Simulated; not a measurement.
# Ni2Ti2, PBE with spin-orbit coupling: a self-consistent calculation at fixed positions

Program: an electronic-structure code (development build), plane waves with its own PAW datasets. The cell matches entry 2107170 of the Crystallography Open Database, at 0.991 times its volume per atom.

## Input

Lengths are in Å, energies in eV and positions fractional. Keys for the starting density, mixing and convergence are left out.

```yaml
crystal:
  lattice:
    - [2.87619998, 0.0, 0.0]
    - [-0.54559071, 4.57549082, 0.0]
    - [0.0, 0.0, 4.1074329]
  atoms:
    - { symbol: Ni, position: [0.9475, 0.807, 0.25], spin: 2, spin_axis: [0.0, 0.0, 1.0] }
    - { symbol: Ni, position: [0.0525, 0.193, 0.75], spin: 2, spin_axis: [0.0, 0.0, 1.0] }
    - { symbol: Ti, position: [0.5274, 0.279, 0.25], spin: 1, spin_axis: [0.0, 0.0, 1.0] }
    - { symbol: Ti, position: [0.4726, 0.721, 0.75], spin: 1, spin_axis: [0.0, 0.0, 1.0] }
kpoints:
  mp_grid: { grid: [6, 4, 5], shift: [0.0, 0.0, 0.5] }
magnetization:
  noncollinear: true
  spin_orbit: true
scf:
  occupations: { method: fermi_dirac }
hamiltonian:
  pseudopotentials: { kind: paw_fr }
  xc: pbe
basis:
  ecutwfc: 420
```

## Result

- Free energy: -16681.0941 eV per cell, -4170.2735 eV per atom (its zero depends on the PAW datasets)
- Energy extrapolated to zero smearing: -16681.0353 eV per cell
- Valence electrons: 60
- k-points at the start of the run: 42
- Spin: spinor wavefunctions, with every site's spin moment under 0.01 μB

Electrons near each atom are the smooth valence density's integral over a sphere (radii in Å: Ni 1.38, Ti 1.40). The spheres may overlap, only waves up to 11 Å⁻¹ are summed, and the values aren't ionic charges.

| Atom | Electrons |
|---|---|
| Ni 1 | 17.89 |
| Ni 2 | 17.89 |
| Ti 3 | 11.13 |
| Ti 4 | 11.13 |

Long-wave Fourier components of the smooth valence density, as its integral over the cell times exp(-iG·r), in electrons:

| h k l | d, Å | Re | Im |
|---|---|---|---|
| 0 1 0 | 4.575 | 7.68 | 0.00 |
| 0 1 1 | 3.057 | 11.2 | 0.00 |
| 0 1 -1 | 3.057 | -11.2 | 0.00 |
| 1 0 0 | 2.856 | 11.4 | 0.00 |
| 1 -1 0 | 2.563 | 16.0 | 0.00 |
| 1 0 1 | 2.345 | 9.64 | 0.00 |
| 1 0 -1 | 2.345 | -9.64 | 0.00 |
| 1 1 0 | 2.303 | 4.50 | 0.00 |
| 0 2 0 | 2.288 | -28.0 | 0.00 |
| 1 -1 1 | 2.174 | -27.8 | 0.00 |
| 1 -1 -1 | 2.174 | 27.8 | 0.00 |
| 0 0 2 | 2.054 | -31.2 | 0.00 |
| 1 1 1 | 2.009 | 29.9 | 0.00 |
| 1 1 -1 | 2.009 | -29.9 | 0.00 |

This state isn't known to be the ground state.
